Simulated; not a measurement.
# Te6Rb2Hf2Ag2, a composed functional: a self-consistent calculation at fixed positions

Program: an electronic-structure code (development build), plane waves with its own PAW datasets. The cell is strained, with displaced atoms. It was generated, and needn't be a real material.

## Input

Lengths are in Å, energies in eV and positions fractional. Keys for the starting density, mixing and convergence are left out.

```yaml
crystal:
  lattice:
    - [9.069898, -0.009163, -0.124351]
    - [-0.004294, 4.070001, 0.110793]
    - [-4.152454, 0.269832, 10.501351]
  atoms:
    - { symbol: Te, position: [0.103554, 0.714062, 0.85789] }
    - { symbol: Te, position: [0.88956, 0.270158, 0.131185] }
    - { symbol: Rb, position: [0.742613, 0.231178, 0.70191] }
    - { symbol: Rb, position: [0.268803, 0.754869, 0.284214] }
    - { symbol: Te, position: [0.44962, 0.225823, 0.121212] }
    - { symbol: Te, position: [0.553152, 0.735743, 0.885467] }
    - { symbol: Hf, position: [0.72199, 0.756568, 0.172219] }
    - { symbol: Hf, position: [0.285012, 0.249394, 0.834625] }
    - { symbol: Te, position: [0.722392, 0.739449, 0.425009] }
    - { symbol: Te, position: [0.283656, 0.187704, 0.577162] }
    - { symbol: Ag, position: [0.08212, 0.719952, 0.59962] }
    - { symbol: Ag, position: [0.93251, 0.225182, 0.400493] }
kpoints:
  mp_grid: { grid: [2, 5, 2], shift: [0.5, 0.5, 0.0] }
magnetization:
  spin_polarized: false
scf:
  occupations: { method: fermi_dirac }
  lower_state_search: "off"
hamiltonian:
  pseudopotentials: { kind: paw }
  xc:
    exchange: { pbe: { weight: 1.0, kappa: 0.568, mu: 0.1566 } }
    correlation: pbe
basis:
  ecutwfc: 420
```

## Result

- Free energy: -94305.7935 eV per cell, -7858.8161 eV per atom (its zero depends on the PAW datasets)
- Energy extrapolated to zero smearing: -94305.7868 eV per cell
- Valence electrons: 204
- k-points at the start of the run: 10
- Spin: not polarised

Electrons near each atom are the smooth valence density's integral over a sphere (radii in Å: Te 1.40, Rb 1.40, Hf 1.40, Ag 1.40). The spheres may overlap, only waves up to 11 Å⁻¹ are summed, and the values aren't ionic charges.

| Atom | Electrons |
|---|---|
| Te 1 | 14.30 |
| Te 2 | 14.29 |
| Rb 3 | 7.45 |
| Rb 4 | 7.45 |
| Te 5 | 14.16 |
| Te 6 | 14.14 |
| Hf 7 | 23.93 |
| Hf 8 | 23.91 |
| Te 9 | 14.14 |
| Te 10 | 14.14 |
| Ag 11 | 18.06 |
| Ag 12 | 18.02 |

Long-wave Fourier components of the smooth valence density, as its integral over the cell times exp(-iG·r), in electrons:

| h k l | d, Å | Re | Im |
|---|---|---|---|
| 0 0 1 | 10.432 | 5.79 | -0.30 |
| 1 0 0 | 8.388 | 10.4 | -0.36 |
| 1 0 -1 | 8.248 | -87.7 | 0.32 |
| 1 0 1 | 5.581 | 24.5 | 0.90 |
| 1 0 -2 | 5.458 | -9.71 | -0.04 |
| 0 0 2 | 5.216 | -10.7 | -0.58 |
| 2 0 -1 | 4.534 | -18.8 | 1.81 |
| 2 0 0 | 4.194 | -29.2 | 1.58 |
| 2 0 -2 | 4.124 | 16.2 | -3.56 |
| 0 1 0 | 4.066 | 1.57 | 0.68 |
| 0 1 1 | 3.858 | 1.45 | -4.97 |
| 1 0 2 | 3.824 | 20.4 | 0.26 |
| 1 0 -3 | 3.758 | -28.2 | 4.72 |
| 0 1 -1 | 3.723 | -10.5 | 2.21 |

This state isn't known to be the ground state.
